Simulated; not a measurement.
# S8SnMo6, a composed functional: a self-consistent calculation at fixed positions

Program: an electronic-structure code (development build), plane waves with its own PAW datasets. The cell is disordered. It was generated, and needn't be a real material.

## Input

Lengths are in Å, energies in eV and positions fractional. Keys for the starting density, mixing and convergence are left out.

```yaml
crystal:
  lattice:
    - [6.317818, 0.480164, -0.122509]
    - [0.365682, 6.250623, 0.422629]
    - [-0.392978, 1.216014, 7.310078]
  atoms:
    - { symbol: S, position: [0.918221, 0.782918, 0.073589] }
    - { symbol: S, position: [0.811206, 0.54819, 0.327423] }
    - { symbol: S, position: [0.186739, 0.483737, 0.426309] }
    - { symbol: S, position: [0.988075, 0.841411, 0.375996] }
    - { symbol: S, position: [0.664866, 0.847654, 0.810907] }
    - { symbol: S, position: [0.392757, 0.047067, 0.504464] }
    - { symbol: S, position: [0.442666, 0.742949, 0.326762] }
    - { symbol: S, position: [0.271902, 0.71049, 0.62307] }
    - { symbol: Sn, position: [0.286645, 0.346854, 0.875691] }
    - { symbol: Mo, position: [0.303182, 0.812905, 0.963597] }
    - { symbol: Mo, position: [0.827832, 0.143631, 0.553745] }
    - { symbol: Mo, position: [0.895016, 0.558847, 0.674512] }
    - { symbol: Mo, position: [0.063953, 0.237281, 0.207681] }
    - { symbol: Mo, position: [0.50137, 0.35242, 0.228123] }
    - { symbol: Mo, position: [0.732342, 0.198074, 0.93171] }
kpoints:
  mp_grid: { grid: [3, 3, 3], shift: [0.5, 0.5, 0.5] }
magnetization:
  spin_polarized: false
scf:
  occupations: { method: fermi_dirac }
  lower_state_search: "off"
hamiltonian:
  pseudopotentials: { kind: paw }
  xc:
    exchange: { pbe: { weight: 1.0, kappa: 1.053, mu: 0.1198 } }
    correlation: lyp
basis:
  ecutwfc: 420
```

## Result

- Free energy: -42300.3068 eV per cell, -2820.0205 eV per atom (its zero depends on the PAW datasets)
- Energy extrapolated to zero smearing: -42300.0656 eV per cell
- Valence electrons: 146
- k-points at the start of the run: 14
- Spin: not polarised

Electrons near each atom are the smooth valence density's integral over a sphere (radii in Å: S 1.32, Sn 1.40, Mo 1.40). The spheres may overlap, only waves up to 11 Å⁻¹ are summed, and the values aren't ionic charges.

| Atom | Electrons |
|---|---|
| S 1 | 5.40 |
| S 2 | 5.56 |
| S 3 | 5.49 |
| S 4 | 5.55 |
| S 5 | 5.36 |
| S 6 | 5.26 |
| S 7 | 5.29 |
| S 8 | 5.51 |
| Sn 9 | 12.36 |
| Mo 10 | 12.26 |
| Mo 11 | 12.31 |
| Mo 12 | 12.44 |
| Mo 13 | 12.39 |
| Mo 14 | 12.41 |
| Mo 15 | 12.37 |

Long-wave Fourier components of the smooth valence density, as the integral over the cell of the density times exp(-iG·r), in electrons:

| h k l | d, Å | Re | Im |
|---|---|---|---|
| 0 0 1 | 7.197 | 4.50 | -1.18 |
| 1 0 0 | 6.255 | 7.33 | -0.44 |
| 0 1 0 | 6.043 | -8.17 | -14.7 |
| 0 1 1 | 5.285 | -5.55 | -3.16 |
| 1 0 -1 | 4.953 | -4.51 | -11.4 |
| 1 1 0 | 4.713 | 7.66 | 6.13 |
| 1 0 1 | 4.518 | -17.0 | -8.01 |
| 1 1 1 | 4.169 | -0.79 | -4.64 |
| 0 1 -1 | 4.168 | 10.2 | -6.42 |
| 1 -1 0 | 4.053 | -10.7 | 6.03 |
| 1 -1 -1 | 3.917 | 7.74 | 17.7 |
| 1 1 -1 | 3.750 | 9.92 | 10.1 |
| 0 0 2 | 3.599 | 0.67 | 7.67 |
| 0 1 2 | 3.475 | 20.3 | 6.24 |

This state isn't known to be the ground state.
